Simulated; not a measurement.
# I2H2O2, a composed functional: a self-consistent calculation at fixed positions

Program: an electronic-structure code (development build), plane waves with its own PAW datasets. The cell is a known structure type with other elements put in, then strained and with its atoms displaced. It was generated, and needn't be a real material.

## Input

Lengths are in Å, energies in eV and positions fractional. Keys for the starting density, mixing and convergence are left out.

```yaml
crystal:
  lattice:
    - [3.647543, 0.009034, 0.030831]
    - [0.009034, 3.629663, -0.039095]
    - [0.070748, -0.089711, 8.355392]
  atoms:
    - { symbol: I, position: [0.212097, 0.206374, 0.63554] }
    - { symbol: I, position: [0.757192, 0.725123, 0.33373] }
    - { symbol: H, position: [0.259718, 0.287132, 0.237278] }
    - { symbol: H, position: [0.796109, 0.735236, 0.782907] }
    - { symbol: O, position: [0.792333, 0.267787, 0.973087] }
    - { symbol: O, position: [0.283295, 0.733027, 0.007696] }
kpoints:
  mp_grid: { grid: [5, 5, 2], shift: [0.0, 0.5, 0.5] }
magnetization:
  spin_polarized: false
scf:
  occupations: { method: fermi_dirac }
  lower_state_search: "off"
hamiltonian:
  pseudopotentials: { kind: paw }
  xc: { exchange: rpbe, correlation: lda }
basis:
  ecutwfc: 420
```

## Result

- Free energy: -16337.7911 eV per cell, -2722.9652 eV per atom (its zero depends on the PAW datasets)
- Energy extrapolated to zero smearing: -16337.6552 eV per cell
- Valence electrons: 48
- k-points at the start of the run: 25
- Spin: not polarised

Electrons near each atom are the smooth valence density's integral over a sphere (radii in Å: I 1.40, H 0.66, O 0.95). The spheres may overlap, only waves up to 11 Å⁻¹ are summed, and the values aren't ionic charges.

| Atom | Electrons |
|---|---|
| I 1 | 14.91 |
| I 2 | 14.90 |
| H 3 | 0.44 |
| H 4 | 0.40 |
| O 5 | 5.13 |
| O 6 | 5.13 |

Long-wave Fourier components of the smooth valence density, as its integral over the cell times exp(-iG·r), in electrons:

| h k l | d, Å | Re | Im |
|---|---|---|---|
| 0 0 1 | 8.353 | -6.34 | -1.08 |
| 0 0 2 | 4.176 | 0.67 | -0.18 |
| 1 0 0 | 3.647 | 3.71 | 0.19 |
| 0 1 0 | 3.629 | 0.07 | 0.26 |
| 1 0 1 | 3.363 | 13.7 | 3.45 |
| 0 1 -1 | 3.355 | -19.2 | -2.11 |
| 1 0 -1 | 3.322 | -17.0 | -0.53 |
| 0 1 1 | 3.303 | 14.8 | 5.36 |
| 0 0 3 | 2.784 | 24.4 | 6.63 |
| 1 0 2 | 2.771 | -19.6 | -4.98 |
| 0 1 -2 | 2.769 | 15.2 | 0.79 |
| 1 0 -2 | 2.724 | 18.4 | -2.22 |
| 0 1 2 | 2.711 | -15.5 | -6.92 |
| 1 1 0 | 2.579 | -9.80 | -6.80 |

This state isn't known to be the ground state.
